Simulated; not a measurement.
# CB2TbNi2, a composed functional: a self-consistent calculation at fixed positions

Program: an electronic-structure code (development build), plane waves with its own PAW datasets. The cell is a slab in vacuum. It was generated, and needn't be a real material.

## Input

Lengths are in Å, energies in eV and positions fractional. Keys for the starting density, mixing and convergence are left out.

```yaml
crystal:
  lattice:
    - [3.467997, 0.0, 0.0]
    - [1.77675, -5.366355, 0.0]
    - [0.0, 0.0, 19.31388196]
  atoms:
    - { symbol: C, position: [0.930657, 0.089508, 0.48640558] }
    - { symbol: B, position: [0.049692, 0.850465, 0.50722457] }
    - { symbol: B, position: [0.799397, 0.318134, 0.45683045] }
    - { symbol: Tb, position: [0.410302, 0.177212, 0.55990204], spin: 6.0 }
    - { symbol: Ni, position: [0.666609, 0.62613, 0.5210893], spin: 2.0 }
    - { symbol: Ni, position: [0.240286, 0.507434, 0.44009796], spin: 2.0 }
kpoints:
  mp_grid: { grid: [6, 4, 1], shift: [0.0, 0.0, 0.0] }
magnetization:
  spin_polarized: true
scf:
  occupations: { method: cold, width: 0.0317 }
hamiltonian:
  pseudopotentials: { kind: paw }
  xc: { exchange: { pbe: 0.58, rpbe: 0.42 }, correlation: pbe }
efield:
  axis: 3
  dipole_correction: true
  amplitude: -0.104
basis:
  ecutwfc: 420
```

## Result

- Free energy: -22193.4434 eV per cell, -3698.9072 eV per atom (its zero depends on the PAW datasets)
- Energy extrapolated to zero smearing: -22193.4432 eV per cell
- Valence electrons: 65
- k-points at the start of the run: 14
- Spin: collinear
- Total spin moment of the cell: about 5.8 μB

Electrons near each atom are the smooth valence density's integral over a sphere (radii in Å: C 1.06, B 1.15, Tb 1.40, Ni 1.38). The spheres may overlap, only waves up to 11 Å⁻¹ are summed, and the values aren't ionic charges. The spin moments are the program's own, from other spheres that don't overlap.

| Atom | Electrons | Spin moment, μB |
|---|---|---|
| C 1 | 4.63 | -0.01 |
| B 2 | 3.50 | 0.00 |
| B 3 | 3.63 | 0.00 |
| Tb 4 | 16.96 | 5.64 |
| Ni 5 | 17.82 | -0.02 |
| Ni 6 | 17.74 | -0.01 |

Long-wave Fourier components of the smooth valence density, as its integral over the cell times exp(-iG·r), in electrons:

| h k l | d, Å | Re | Im |
|---|---|---|---|
| 0 0 1 | 19.314 | -61.5 | 1.63 |
| 0 0 2 | 9.657 | 51.6 | -2.97 |
| 0 0 3 | 6.438 | -37.7 | 3.95 |
| 0 1 0 | 5.366 | -17.5 | -3.65 |
| 0 1 1 | 5.170 | 19.6 | 9.60 |
| 0 1 -1 | 5.170 | 13.8 | -4.24 |
| 0 0 4 | 4.829 | 22.4 | -4.70 |
| 0 1 2 | 4.691 | -19.2 | -12.4 |
| 0 1 -2 | 4.691 | -9.24 | 12.3 |
| 0 1 3 | 4.122 | 16.4 | 11.8 |
| 0 1 -3 | 4.122 | 4.92 | -18.9 |
| 0 0 5 | 3.863 | -8.19 | 5.41 |
| 0 1 4 | 3.589 | -11.5 | -7.92 |
| 0 1 -4 | 3.589 | -1.62 | 22.6 |

This state isn't known to be the ground state. An open f shell has many self-consistent states, and a run often ends in a higher one.
